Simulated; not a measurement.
# O5Sr2GdRe, PBE: a self-consistent calculation at fixed positions

Program: an electronic-structure code (development build), plane waves with its own PAW datasets. The cell is a crystal's, with a point defect. It was generated, and needn't be a real material.

## Input

Lengths are in Å, energies in eV and positions fractional. Keys for the starting density, mixing and convergence are left out.

```yaml
crystal:
  lattice:
    - [0.008304, 4.154673, 4.150308]
    - [4.159166, -0.001015, 4.159626]
    - [4.148961, 4.153786, 0.009191]
  atoms:
    - { symbol: O, position: [0.757406, 0.236384, 0.254331] }
    - { symbol: O, position: [0.258107, 0.748099, 0.246562] }
    - { symbol: O, position: [0.249424, 0.747766, 0.762113] }
    - { symbol: O, position: [0.75998, 0.243367, 0.758397] }
    - { symbol: O, position: [0.248712, 0.254415, 0.756338] }
    - { symbol: Sr, position: [0.238653, 0.244504, 0.263004] }
    - { symbol: Sr, position: [0.742131, 0.749466, 0.75532] }
    - { symbol: Gd, position: [0.498184, 0.498594, 0.508556] }
    - { symbol: Re, position: [0.018461, 0.99652, 0.000175] }
kpoints:
  mp_grid: { grid: [4, 4, 4], shift: [0.5, 0.0, 0.5] }
magnetization:
  spin_polarized: false
scf:
  occupations: { method: fermi_dirac }
  lower_state_search: "off"
hamiltonian:
  pseudopotentials: { kind: paw }
  xc: pbe
basis:
  ecutwfc: 420
```

## Result

- Free energy: -30126.0194 eV per cell, -3347.3355 eV per atom (its zero depends on the PAW datasets)
- Energy extrapolated to zero smearing: -30125.6485 eV per cell
- Valence electrons: 83
- k-points at the start of the run: 32
- Spin: not polarised

Electrons near each atom are the smooth valence density's integral over a sphere (radii in Å: O 0.95, Sr 1.40, Gd 1.40, Re 1.40). The spheres may overlap, only waves up to 11 Å⁻¹ are summed, and the values aren't ionic charges.

| Atom | Electrons |
|---|---|
| O 1 | 5.67 |
| O 2 | 5.70 |
| O 3 | 5.70 |
| O 4 | 5.66 |
| O 5 | 5.70 |
| Sr 6 | 7.97 |
| Sr 7 | 7.97 |
| Gd 8 | 16.55 |
| Re 9 | 13.82 |

Long-wave Fourier components of the smooth valence density, as its integral over the cell times exp(-iG·r), in electrons:

| h k l | d, Å | Re | Im |
|---|---|---|---|
| 0 1 0 | 4.802 | -2.08 | -5.23 |
| 1 1 1 | 4.800 | -2.39 | -5.98 |
| 1 0 0 | 4.787 | -2.23 | -6.80 |
| 0 0 1 | 4.786 | -2.12 | 6.09 |
| 1 0 1 | 4.155 | 16.4 | -2.02 |
| 1 1 0 | 4.150 | 26.8 | -1.56 |
| 0 1 1 | 4.150 | 16.5 | -0.10 |
| 1 2 1 | 2.941 | 22.8 | -0.43 |
| 1 -1 0 | 2.937 | 14.0 | 0.85 |
| 0 1 -1 | 2.936 | 22.7 | 2.04 |
| 2 1 1 | 2.936 | 22.6 | -0.34 |
| 1 1 2 | 2.936 | 14.0 | -1.23 |
| 1 0 -1 | 2.928 | 22.5 | 0.02 |
| 1 -1 1 | 2.506 | -2.67 | 3.38 |

This state isn't known to be the ground state.
